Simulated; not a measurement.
# Si4Yb4, PBE: a self-consistent calculation at fixed positions

Program: an electronic-structure code (development build), plane waves with its own PAW datasets. The cell is a known structure type with other elements put in, at an estimated volume. It was generated, and needn't be a real material.

## Input

Lengths are in Å, energies in eV and positions fractional. Keys for the starting density, mixing and convergence are left out.

```yaml
crystal:
  lattice:
    - [7.75088651, 0.0, 0.0]
    - [0.0, 3.69344173, 0.0]
    - [0.0, 0.0, 5.55799915]
  atoms:
    - { symbol: Si, position: [0.0336, 0.25, 0.6205] }
    - { symbol: Si, position: [0.4664, 0.75, 0.1205] }
    - { symbol: Si, position: [0.5336, 0.25, 0.8795] }
    - { symbol: Si, position: [0.9664, 0.75, 0.3795] }
    - { symbol: Yb, position: [0.1794, 0.25, 0.113] }
    - { symbol: Yb, position: [0.3206, 0.75, 0.613] }
    - { symbol: Yb, position: [0.6794, 0.25, 0.387] }
    - { symbol: Yb, position: [0.8206, 0.75, 0.887] }
kpoints:
  mp_grid: { grid: [3, 5, 3], shift: [0.5, 0.5, 0.0] }
magnetization:
  spin_polarized: true
scf:
  occupations: { method: fermi_dirac }
hamiltonian:
  pseudopotentials: { kind: paw }
  xc: pbe
basis:
  ecutwfc: 420
```

## Result

- Free energy: -57728.1115 eV per cell, -7216.0139 eV per atom (its zero depends on the PAW datasets)
- Energy extrapolated to zero smearing: -57727.8598 eV per cell
- Valence electrons: 112
- k-points at the start of the run: 12
- Spin: collinear, with every site's spin moment under 0.01 μB

Electrons near each atom are the smooth valence density's integral over a sphere (radii in Å: Si 1.40, Yb 1.40). The spheres may overlap, only waves up to 11 Å⁻¹ are summed, and the values aren't ionic charges.

| Atom | Electrons |
|---|---|
| Si 1 | 3.65 |
| Si 2 | 3.65 |
| Si 3 | 3.65 |
| Si 4 | 3.65 |
| Yb 5 | 22.15 |
| Yb 6 | 22.15 |
| Yb 7 | 22.15 |
| Yb 8 | 22.15 |

Long-wave Fourier components of the smooth valence density, as the integral over the cell of the density times exp(-iG·r), in electrons:

| h k l | d, Å | Re | Im |
|---|---|---|---|
| 1 0 1 | 4.517 | 19.1 | 0.00 |
| 1 0 -1 | 4.517 | 19.1 | 0.00 |
| 2 0 0 | 3.875 | -40.3 | 0.00 |
| 2 0 1 | 3.179 | -33.0 | 0.00 |
| 2 0 -1 | 3.179 | 33.0 | 0.00 |
| 0 1 1 | 3.076 | -40.0 | 0.00 |
| 0 1 -1 | 3.076 | 40.0 | 0.00 |
| 1 1 1 | 2.859 | -43.1 | 0.00 |
| 1 1 -1 | 2.859 | -43.1 | 0.00 |
| 1 -1 1 | 2.859 | 43.1 | 0.00 |
| 1 -1 -1 | 2.859 | 43.1 | 0.00 |
| 0 0 2 | 2.779 | 9.45 | 0.00 |
| 2 1 0 | 2.674 | -48.5 | 0.00 |
| 2 -1 0 | 2.674 | 48.5 | 0.00 |

This state isn't known to be the ground state.
